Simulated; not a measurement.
# Cl8Ag2Au2, a composed functional: a self-consistent calculation at fixed positions

Program: an electronic-structure code (development build), plane waves with its own PAW datasets. The cell is disordered. It was generated, and needn't be a real material.

## Input

Lengths are in Å, energies in eV and positions fractional. Keys for the starting density, mixing and convergence are left out.

```yaml
crystal:
  lattice:
    - [9.368504, -0.384532, 1.198193]
    - [-0.838057, 5.87103, -0.842403]
    - [0.593585, -1.643832, 6.429523]
  atoms:
    - { symbol: Cl, position: [0.506333, 0.988049, 0.009048] }
    - { symbol: Cl, position: [0.017523, 0.596034, 0.430098] }
    - { symbol: Cl, position: [0.342841, 0.621846, 0.691731] }
    - { symbol: Cl, position: [0.277946, 0.274613, 0.275375] }
    - { symbol: Cl, position: [0.861904, 0.266978, 0.094745] }
    - { symbol: Cl, position: [0.4524, 0.049529, 0.464439] }
    - { symbol: Cl, position: [0.952416, 0.5998, 0.866812] }
    - { symbol: Cl, position: [0.004523, 0.008128, 0.247348] }
    - { symbol: Ag, position: [0.590106, 0.555708, 0.262682] }
    - { symbol: Ag, position: [0.13124, 0.14342, 0.705551] }
    - { symbol: Au, position: [0.638765, 0.505777, 0.733411] }
    - { symbol: Au, position: [0.772034, 0.007214, 0.640243] }
kpoints:
  mp_grid: { grid: [2, 4, 3], shift: [0.5, 0.0, 0.5] }
magnetization:
  spin_polarized: false
scf:
  occupations: { method: fermi_dirac }
  lower_state_search: "off"
hamiltonian:
  pseudopotentials: { kind: paw }
  xc: { exchange: r2scan, correlation: pbe }
basis:
  ecutwfc: 500
```

## Result

- Free energy: -50193.3558 eV per cell, -4182.7797 eV per atom (its zero depends on the PAW datasets)
- Energy extrapolated to zero smearing: -50193.1789 eV per cell
- Valence electrons: 132
- k-points at the start of the run: 12
- Spin: not polarised

Electrons near each atom are the smooth valence density's integral over a sphere (radii in Å: Cl 1.28, Ag 1.40, Au 1.40). The spheres may overlap, only waves up to 11 Å⁻¹ are summed, and the values aren't ionic charges.

| Atom | Electrons |
|---|---|
| Cl 1 | 6.00 |
| Cl 2 | 5.99 |
| Cl 3 | 6.00 |
| Cl 4 | 6.00 |
| Cl 5 | 6.03 |
| Cl 6 | 6.06 |
| Cl 7 | 5.98 |
| Cl 8 | 5.99 |
| Ag 9 | 17.64 |
| Ag 10 | 17.63 |
| Au 11 | 17.44 |
| Au 12 | 17.44 |

Long-wave Fourier components of the smooth valence density, as its integral over the cell times exp(-iG·r), in electrons:

| h k l | d, Å | Re | Im |
|---|---|---|---|
| 1 0 0 | 9.150 | -6.07 | 20.2 |
| 0 0 1 | 6.057 | -17.7 | 19.4 |
| 0 1 0 | 5.474 | -3.31 | -9.74 |
| 1 0 1 | 5.468 | -4.63 | 10.4 |
| 0 1 -1 | 5.079 | -11.3 | -10.5 |
| 1 -1 1 | 4.997 | -17.6 | -1.91 |
| 1 -1 0 | 4.974 | 30.9 | 0.79 |
| 1 0 -1 | 4.716 | 4.74 | -8.56 |
| 2 0 0 | 4.575 | 4.44 | -24.7 |
| 1 1 0 | 4.462 | 8.83 | -21.0 |
| 1 1 -1 | 4.037 | -1.78 | -9.42 |
| 2 0 1 | 3.968 | 18.5 | -16.2 |
| 2 -1 1 | 3.916 | 9.19 | 7.71 |
| 2 -1 0 | 3.744 | -6.18 | 6.76 |

This state isn't known to be the ground state.
